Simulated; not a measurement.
# Nd4Ni3O8, PBE: a self-consistent calculation at fixed positions

Program: an electronic-structure code (development build), plane waves with its own PAW datasets. The cell matches entry 1000347 of the Crystallography Open Database, at 1.031 times its volume per atom.

## Input

Lengths are in Å, energies in eV and positions fractional. Keys for the starting density, mixing and convergence are left out.

```yaml
crystal:
  lattice:
    - [0.0, 3.956922, 0.0]
    - [3.956922, 0.0, 0.0]
    - [1.978461, 1.978461, -12.782137]
  atoms:
    - { symbol: Nd, position: [0.4339, 0.4339, 0.1322] }
    - { symbol: Nd, position: [0.5661, 0.5661, 0.8678] }
    - { symbol: Nd, position: [0.2984, 0.2984, 0.4032] }
    - { symbol: Nd, position: [0.7016, 0.7016, 0.5968] }
    - { symbol: Ni, position: [0.0, 0.0, 0.0] }
    - { symbol: Ni, position: [0.1248, 0.1248, 0.7504] }
    - { symbol: Ni, position: [0.8752, 0.8752, 0.2496] }
    - { symbol: O, position: [0.5, 0.0, 0.0] }
    - { symbol: O, position: [0.0, 0.5, 0.0] }
    - { symbol: O, position: [0.625, 0.125, 0.75] }
    - { symbol: O, position: [0.125, 0.625, 0.75] }
    - { symbol: O, position: [0.375, 0.875, 0.25] }
    - { symbol: O, position: [0.875, 0.375, 0.25] }
    - { symbol: O, position: [0.75, 0.25, 0.5] }
    - { symbol: O, position: [0.25, 0.75, 0.5] }
kpoints:
  mp_grid: { grid: [5, 5, 2], shift: [0.5, 0.5, 0.5] }
magnetization:
  spin_polarized: false
scf:
  occupations: { method: fermi_dirac }
  lower_state_search: "off"
hamiltonian:
  pseudopotentials: { kind: paw }
  xc: pbe
basis:
  ecutwfc: 420
```

## Result

- Free energy: -51391.8592 eV per cell, -3426.1239 eV per atom (its zero depends on the PAW datasets)
- Energy extrapolated to zero smearing: -51390.7291 eV per cell
- Valence electrons: 158
- k-points at the start of the run: 15
- Spin: not polarised

Electrons near each atom are the smooth valence density's integral over a sphere (radii in Å: Nd 1.40, Ni 1.38, O 0.95). The spheres may overlap, only waves up to 11 Å⁻¹ are summed, and the values aren't ionic charges.

| Atom | Electrons |
|---|---|
| Nd 1 | 11.53 |
| Nd 2 | 11.53 |
| Nd 3 | 11.56 |
| Nd 4 | 11.56 |
| Ni 5 | 17.97 |
| Ni 6 | 17.96 |
| Ni 7 | 17.96 |
| O 8 | 5.66 |
| O 9 | 5.66 |
| O 10 | 5.66 |
| O 11 | 5.66 |
| O 12 | 5.66 |
| O 13 | 5.66 |
| O 14 | 5.70 |
| O 15 | 5.70 |

Long-wave Fourier components of the smooth valence density, as its integral over the cell times exp(-iG·r), in electrons:

| h k l | d, Å | Re | Im |
|---|---|---|---|
| 0 0 1 | 12.782 | 13.9 | 0.00 |
| 0 0 2 | 6.391 | -10.8 | 0.00 |
| 0 0 3 | 4.261 | 4.94 | 0.00 |
| 0 1 0 | 3.910 | 15.5 | 0.00 |
| 0 1 1 | 3.910 | 15.5 | 0.00 |
| 1 0 0 | 3.910 | 15.5 | 0.00 |
| 1 0 1 | 3.910 | 15.5 | 0.00 |
| 0 1 2 | 3.589 | 1.57 | 0.00 |
| 0 1 -1 | 3.589 | 1.57 | 0.00 |
| 1 0 2 | 3.589 | 1.57 | 0.00 |
| 1 0 -1 | 3.589 | 1.57 | 0.00 |
| 0 0 4 | 3.196 | 54.3 | 0.00 |
| 0 1 3 | 3.129 | -13.0 | 0.00 |
| 0 1 -2 | 3.129 | -13.0 | 0.00 |

This state isn't known to be the ground state.
